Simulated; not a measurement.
# Pb4O4H2I2, PBE: a self-consistent calculation at fixed positions

Program: an electronic-structure code (development build), plane waves with its own PAW datasets. The cell is strained, with displaced atoms. It was generated, and needn't be a real material.

## Input

Lengths are in Å, energies in eV and positions fractional. Keys for the starting density, mixing and convergence are left out.

```yaml
crystal:
  lattice:
    - [-0.018853, 4.258122, -0.076301]
    - [6.74535, -2.160604, 0.105326]
    - [3.231501, 0.151467, -8.959798]
  atoms:
    - { symbol: Pb, position: [0.65125, 0.300011, 0.460337] }
    - { symbol: Pb, position: [0.350375, 0.697649, 0.540875] }
    - { symbol: Pb, position: [0.665177, 0.327425, 0.857209] }
    - { symbol: Pb, position: [0.331943, 0.670959, 0.144642] }
    - { symbol: O, position: [0.747581, 0.499972, 0.61159] }
    - { symbol: O, position: [0.250886, 0.503483, 0.386289] }
    - { symbol: O, position: [0.737441, 0.479289, 0.173513] }
    - { symbol: O, position: [0.261974, 0.51929, 0.827336] }
    - { symbol: H, position: [0.688812, 0.383187, 0.117878] }
    - { symbol: H, position: [0.306029, 0.616818, 0.88526] }
    - { symbol: I, position: [0.488015, 0.985251, 0.767663] }
    - { symbol: I, position: [0.510274, 0.009051, 0.231666] }
kpoints:
  mp_grid: { grid: [5, 3, 2], shift: [0.0, 0.0, 0.0] }
magnetization:
  spin_polarized: false
scf:
  occupations: { method: fermi_dirac }
  lower_state_search: "off"
hamiltonian:
  pseudopotentials: { kind: paw }
  xc: pbe
basis:
  ecutwfc: 420
```

## Result

- Free energy: -64951.4824 eV per cell, -5412.6235 eV per atom (its zero depends on the PAW datasets)
- Energy extrapolated to zero smearing: -64951.4822 eV per cell
- Valence electrons: 116
- k-points at the start of the run: 16
- Spin: not polarised

Electrons near each atom are the smooth valence density's integral over a sphere (radii in Å: Pb 1.40, O 0.95, H 0.66, I 1.40). The spheres may overlap, only waves up to 11 Å⁻¹ are summed, and the values aren't ionic charges.

| Atom | Electrons |
|---|---|
| Pb 1 | 11.93 |
| Pb 2 | 11.94 |
| Pb 3 | 12.03 |
| Pb 4 | 12.07 |
| O 5 | 5.61 |
| O 6 | 5.62 |
| O 7 | 5.81 |
| O 8 | 5.79 |
| H 9 | 1.08 |
| H 10 | 1.02 |
| I 11 | 15.25 |
| I 12 | 15.26 |

Long-wave Fourier components of the smooth valence density, as its integral over the cell times exp(-iG·r), in electrons:

| h k l | d, Å | Re | Im |
|---|---|---|---|
| 0 0 1 | 8.987 | -7.43 | -0.08 |
| 0 1 0 | 6.358 | -12.9 | 0.50 |
| 0 1 1 | 6.255 | 12.6 | 0.00 |
| 0 1 -1 | 4.533 | 0.16 | -0.20 |
| 0 0 2 | 4.494 | -16.9 | -0.15 |
| 0 1 2 | 4.422 | -0.61 | -0.68 |
| 1 -1 0 | 4.061 | -47.5 | 0.41 |
| 1 0 0 | 4.011 | -47.1 | -0.17 |
| 1 0 1 | 3.867 | -2.60 | -0.28 |
| 1 -1 -1 | 3.803 | -4.15 | -0.30 |
| 1 -1 1 | 3.606 | 6.03 | 0.11 |
| 1 0 -1 | 3.487 | 4.87 | -0.01 |
| 0 2 1 | 3.367 | -1.99 | 0.20 |
| 1 0 2 | 3.222 | 13.5 | 0.55 |

This state isn't known to be the ground state.
